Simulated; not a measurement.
# AgH, r2SCAN: a self-consistent calculation at fixed positions

Program: an electronic-structure code (development build), plane waves with its own PAW datasets. The system is an isolated atom, molecule or cluster in a periodic box.

## Input

Lengths are in Å, energies in eV and positions fractional. Keys for the starting density, mixing and convergence are left out.

```yaml
crystal:
  lattice:
    - [10.23592, 0.0, 0.0]
    - [0.0, 12.281262, 0.0]
    - [0.0, 0.0, 9.565667]
  atoms:
    - { symbol: Ag, position: [0.520630579, 0.62114906, 0.499215503], spin: 0.5 }
    - { symbol: H, position: [0.479369421, 0.37885094, 0.500784497], spin: 0.5 }
kpoints:
  mp_grid: { grid: [1, 1, 1], shift: [0.0, 0.0, 0.0] }
magnetization:
  spin_polarized: true
scf:
  occupations: { method: gaussian, width: 0.0138 }
hamiltonian:
  pseudopotentials: { kind: paw }
  xc: r2scan
basis:
  ecutwfc: 500
total_charge: 1
```

## Result

- Free energy: -7609.2347 eV per cell, -3804.6173 eV per atom (its zero depends on the PAW datasets)
- Energy extrapolated to zero smearing: -7609.2347 eV per cell
- Valence electrons: 19
- k-points at the start of the run: 1
- Spin: collinear
- Total spin moment of the cell: about 1.0 μB

Electrons near each atom are the smooth valence density's integral over a sphere (radii in Å: Ag 1.40, H 0.66). The spheres may overlap, only waves up to 11 Å⁻¹ are summed, and the values aren't ionic charges. The spin moments are the program's own, from other spheres that don't overlap.

| Atom | Electrons | Spin moment, μB |
|---|---|---|
| Ag 1 | 17.55 | 0.02 |
| H 2 | 0.42 | 0.83 |

Long-wave Fourier components of the smooth valence density, as its integral over the cell times exp(-iG·r), in electrons:

| h k l | d, Å | Re | Im |
|---|---|---|---|
| 0 1 0 | 12.281 | -13.5 | 11.6 |
| 1 0 0 | 10.236 | -18.2 | 2.15 |
| 0 0 1 | 9.566 | -18.3 | -0.08 |
| 1 1 0 | 7.863 | 11.4 | -12.7 |
| 1 -1 0 | 7.863 | 14.5 | 9.61 |
| 0 1 1 | 7.547 | 13.1 | -11.1 |
| 0 1 -1 | 7.547 | 12.9 | -11.2 |
| 1 0 1 | 6.989 | 17.6 | -2.00 |
| 1 0 -1 | 6.989 | 17.6 | -2.15 |
| 0 2 0 | 6.141 | 0.93 | -15.7 |
| 1 1 1 | 6.074 | -11.0 | 12.2 |
| 1 1 -1 | 6.074 | -10.9 | 12.3 |
| 1 -1 1 | 6.074 | -14.0 | -9.35 |
| 1 -1 -1 | 6.074 | -14.1 | -9.22 |

This state isn't known to be the ground state.
